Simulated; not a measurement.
# As2Cd2CaSeSc, r2SCAN: a self-consistent calculation at fixed positions

Program: an electronic-structure code (development build), plane waves with its own PAW datasets. The cell is a stack of two films. It was generated, and needn't be a real material.

## Input

Lengths are in Å, energies in eV and positions fractional. Keys for the starting density, mixing and convergence are left out.

```yaml
crystal:
  lattice:
    - [4.164213, -0.008158, -0.048677]
    - [-2.075041, -3.466539, 0.048048]
    - [-0.134332, -0.075553, 11.238646]
  atoms:
    - { symbol: As, position: [0.585485, 0.614156, 0.261239] }
    - { symbol: As, position: [0.976094, 0.296024, 0.621438] }
    - { symbol: Cd, position: [0.665354, 0.605646, 0.529815] }
    - { symbol: Cd, position: [0.956628, 0.192996, 0.347834] }
    - { symbol: Ca, position: [0.233946, 0.843291, 0.090759] }
    - { symbol: Se, position: [0.365216, 0.783081, 0.829674] }
    - { symbol: Sc, position: [0.602702, 0.431215, 0.913122] }
kpoints:
  mp_grid: { grid: [5, 5, 2], shift: [0.5, 0.5, 0.5] }
magnetization:
  spin_polarized: false
scf:
  occupations: { method: fermi_dirac }
  lower_state_search: "off"
hamiltonian:
  pseudopotentials: { kind: paw }
  xc: r2scan
basis:
  ecutwfc: 500
```

## Result

- Free energy: -35706.8301 eV per cell, -5100.9757 eV per atom (its zero depends on the PAW datasets)
- Energy extrapolated to zero smearing: -35706.7820 eV per cell
- Valence electrons: 107
- k-points at the start of the run: 25
- Spin: not polarised

Electrons near each atom are the smooth valence density's integral over a sphere (radii in Å: As 1.40, Cd 1.40, Ca 1.40, Se 1.40, Sc 1.40). The spheres may overlap, only waves up to 11 Å⁻¹ are summed, and the values aren't ionic charges.

| Atom | Electrons |
|---|---|
| As 1 | 14.41 |
| As 2 | 14.05 |
| Cd 3 | 18.90 |
| Cd 4 | 19.00 |
| Ca 5 | 8.52 |
| Se 6 | 15.30 |
| Sc 7 | 9.78 |

Long-wave Fourier components of the smooth valence density, as its integral over the cell times exp(-iG·r), in electrons:

| h k l | d, Å | Re | Im |
|---|---|---|---|
| 0 0 1 | 11.236 | -17.4 | -2.72 |
| 0 0 2 | 5.618 | -2.13 | 11.3 |
| 0 0 3 | 3.745 | -2.04 | 24.2 |
| 1 0 0 | 3.577 | -4.92 | 13.2 |
| 1 -1 0 | 3.564 | 9.39 | 17.2 |
| 0 1 0 | 3.470 | -18.2 | 5.93 |
| 1 -1 -1 | 3.424 | -21.5 | 1.15 |
| 1 0 -1 | 3.422 | -23.6 | -15.9 |
| 1 0 1 | 3.395 | -8.29 | -28.0 |
| 1 -1 1 | 3.370 | -13.5 | -32.8 |
| 0 1 1 | 3.329 | 5.52 | 10.2 |
| 0 1 -1 | 3.303 | 13.8 | 16.3 |
| 1 -1 -2 | 3.047 | 14.5 | -18.2 |
| 1 0 -2 | 3.036 | 0.11 | 16.0 |

This state isn't known to be the ground state.
